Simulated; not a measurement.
# FeSnAg2Se4, PBE: a self-consistent calculation at fixed positions

Program: an electronic-structure code (development build), plane waves with its own PAW datasets. The cell is a known structure type with other elements put in, at an estimated volume. It was generated, and needn't be a real material.

## Input

Lengths are in Å, energies in eV and positions fractional. Keys for the starting density, mixing and convergence are left out.

```yaml
crystal:
  lattice:
    - [0.0, 5.998588, 0.0]
    - [5.998588, 0.0, 0.0]
    - [2.999294, 2.999294, -5.726875]
  atoms:
    - { symbol: Fe, position: [0.0, 0.0, 0.0] }
    - { symbol: Sn, position: [0.5, 0.5, 0.0] }
    - { symbol: Ag, position: [0.25, 0.75, 0.5] }
    - { symbol: Ag, position: [0.75, 0.25, 0.5] }
    - { symbol: Se, position: [0.377, 0.377, 0.736] }
    - { symbol: Se, position: [0.623, 0.113, 0.264] }
    - { symbol: Se, position: [0.887, 0.887, 0.736] }
    - { symbol: Se, position: [0.113, 0.623, 0.264] }
kpoints:
  mp_grid: { grid: [4, 4, 3], shift: [0.5, 0.5, 0.5] }
magnetization:
  spin_polarized: false
scf:
  occupations: { method: fermi_dirac }
  lower_state_search: "off"
hamiltonian:
  pseudopotentials: { kind: paw }
  xc: pbe
basis:
  ecutwfc: 420
```

## Result

- Free energy: -47561.7194 eV per cell, -5945.2149 eV per atom (its zero depends on the PAW datasets)
- Energy extrapolated to zero smearing: -47561.5548 eV per cell
- Valence electrons: 132
- k-points at the start of the run: 16
- Spin: not polarised

Electrons near each atom are the smooth valence density's integral over a sphere (radii in Å: Fe 1.40, Sn 1.40, Ag 1.40, Se 1.40). The spheres may overlap, only waves up to 11 Å⁻¹ are summed, and the values aren't ionic charges.

| Atom | Electrons |
|---|---|
| Fe 1 | 15.24 |
| Sn 2 | 12.23 |
| Ag 3 | 18.25 |
| Ag 4 | 18.25 |
| Se 5 | 15.10 |
| Se 6 | 15.10 |
| Se 7 | 15.10 |
| Se 8 | 15.10 |

Long-wave Fourier components of the smooth valence density, as its integral over the cell times exp(-iG·r), in electrons:

| h k l | d, Å | Re | Im |
|---|---|---|---|
| 0 0 1 | 5.727 | -12.5 | 0.00 |
| 0 1 0 | 5.314 | 4.02 | 0.00 |
| 0 1 1 | 5.314 | 4.02 | 0.00 |
| 1 0 0 | 5.314 | 4.02 | 0.00 |
| 1 0 1 | 5.314 | 4.02 | 0.00 |
| 1 1 1 | 4.242 | -7.07 | 0.00 |
| 1 -1 0 | 4.242 | -7.07 | 0.00 |
| 1 1 0 | 3.409 | 48.5 | 46.7 |
| 1 -1 1 | 3.409 | 48.5 | 46.7 |
| 1 -1 -1 | 3.409 | 48.5 | -46.7 |
| 1 1 2 | 3.409 | 48.5 | -46.7 |
| 0 1 2 | 3.221 | 2.16 | 0.00 |
| 0 1 -1 | 3.221 | 2.16 | 0.00 |
| 1 0 2 | 3.221 | 2.16 | 0.00 |

This state isn't known to be the ground state.
